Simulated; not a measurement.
# O6F2Be4B2, a composed functional: a self-consistent calculation at fixed positions

Program: an electronic-structure code (development build), plane waves with its own PAW datasets. The cell is strained, with displaced atoms. It was generated, and needn't be a real material.

## Input

Lengths are in Å, energies in eV and positions fractional. Keys for the starting density, mixing and convergence are left out.

```yaml
crystal:
  lattice:
    - [3.924576, 2.258499, 0.001356]
    - [3.879714, -2.180811, -0.023725]
    - [2.618132, -0.021161, -8.357517]
  atoms:
    - { symbol: O, position: [0.066527, 0.934829, 0.246438] }
    - { symbol: O, position: [0.919537, 0.069821, 0.764209] }
    - { symbol: F, position: [0.511718, 0.984835, 0.998604] }
    - { symbol: F, position: [0.033358, 0.511367, 0.499606] }
    - { symbol: Be, position: [0.420915, 0.922124, 0.182907] }
    - { symbol: Be, position: [0.060287, 0.574412, 0.30841] }
    - { symbol: Be, position: [0.588945, 0.059966, 0.819749] }
    - { symbol: Be, position: [0.947972, 0.442682, 0.675665] }
    - { symbol: B, position: [0.745309, 0.248623, 0.248486] }
    - { symbol: B, position: [0.263298, 0.755904, 0.7445] }
    - { symbol: O, position: [0.554002, 0.733109, 0.752865] }
    - { symbol: O, position: [0.240061, 0.476781, 0.733852] }
    - { symbol: O, position: [0.457471, 0.220697, 0.24383] }
    - { symbol: O, position: [0.736165, 0.576261, 0.255385] }
kpoints:
  mp_grid: { grid: [5, 5, 2], shift: [0.0, 0.5, 0.5] }
magnetization:
  spin_polarized: false
scf:
  occupations: { method: fermi_dirac }
  lower_state_search: "off"
hamiltonian:
  pseudopotentials: { kind: paw }
  xc: { exchange: r2scan, correlation: pbe }
basis:
  ecutwfc: 500
```

## Result

- Free energy: -5737.1884 eV per cell, -409.7992 eV per atom (its zero depends on the PAW datasets)
- Energy extrapolated to zero smearing: -5737.1884 eV per cell
- Valence electrons: 64
- k-points at the start of the run: 25
- Spin: not polarised

Electrons near each atom are the smooth valence density's integral over a sphere (radii in Å: O 0.95, F 0.96, Be 1.31, B 1.15). The spheres may overlap, only waves up to 11 Å⁻¹ are summed, and the values aren't ionic charges.

| Atom | Electrons |
|---|---|
| O 1 | 6.08 |
| O 2 | 6.02 |
| F 3 | 6.90 |
| F 4 | 6.89 |
| Be 5 | 5.33 |
| Be 6 | 4.40 |
| Be 7 | 4.83 |
| Be 8 | 4.95 |
| B 9 | 4.82 |
| B 10 | 5.59 |
| O 11 | 6.08 |
| O 12 | 6.06 |
| O 13 | 6.00 |
| O 14 | 5.99 |

Long-wave Fourier components of the smooth valence density, as the integral over the cell of the density times exp(-iG·r), in electrons:

| h k l | d, Å | Re | Im |
|---|---|---|---|
| 0 0 1 | 8.350 | 0.18 | 0.00 |
| 0 0 2 | 4.175 | -24.8 | -0.34 |
| 1 1 1 | 3.858 | -0.02 | -0.18 |
| 1 0 0 | 3.850 | -0.93 | -0.08 |
| 0 1 0 | 3.774 | 0.15 | 2.74 |
| 1 1 0 | 3.720 | -6.97 | 1.72 |
| 1 0 1 | 3.709 | -8.41 | 2.84 |
| 0 1 1 | 3.671 | 9.70 | -2.10 |
| 1 1 2 | 3.319 | -16.0 | 2.12 |
| 1 0 -1 | 3.317 | -16.1 | 1.66 |
| 0 1 -1 | 3.247 | 17.7 | 1.71 |
| 1 1 -1 | 3.071 | 0.80 | -3.57 |
| 1 0 2 | 3.062 | -1.37 | -0.91 |
| 0 1 2 | 3.058 | -0.48 | 0.66 |

This state isn't known to be the ground state.
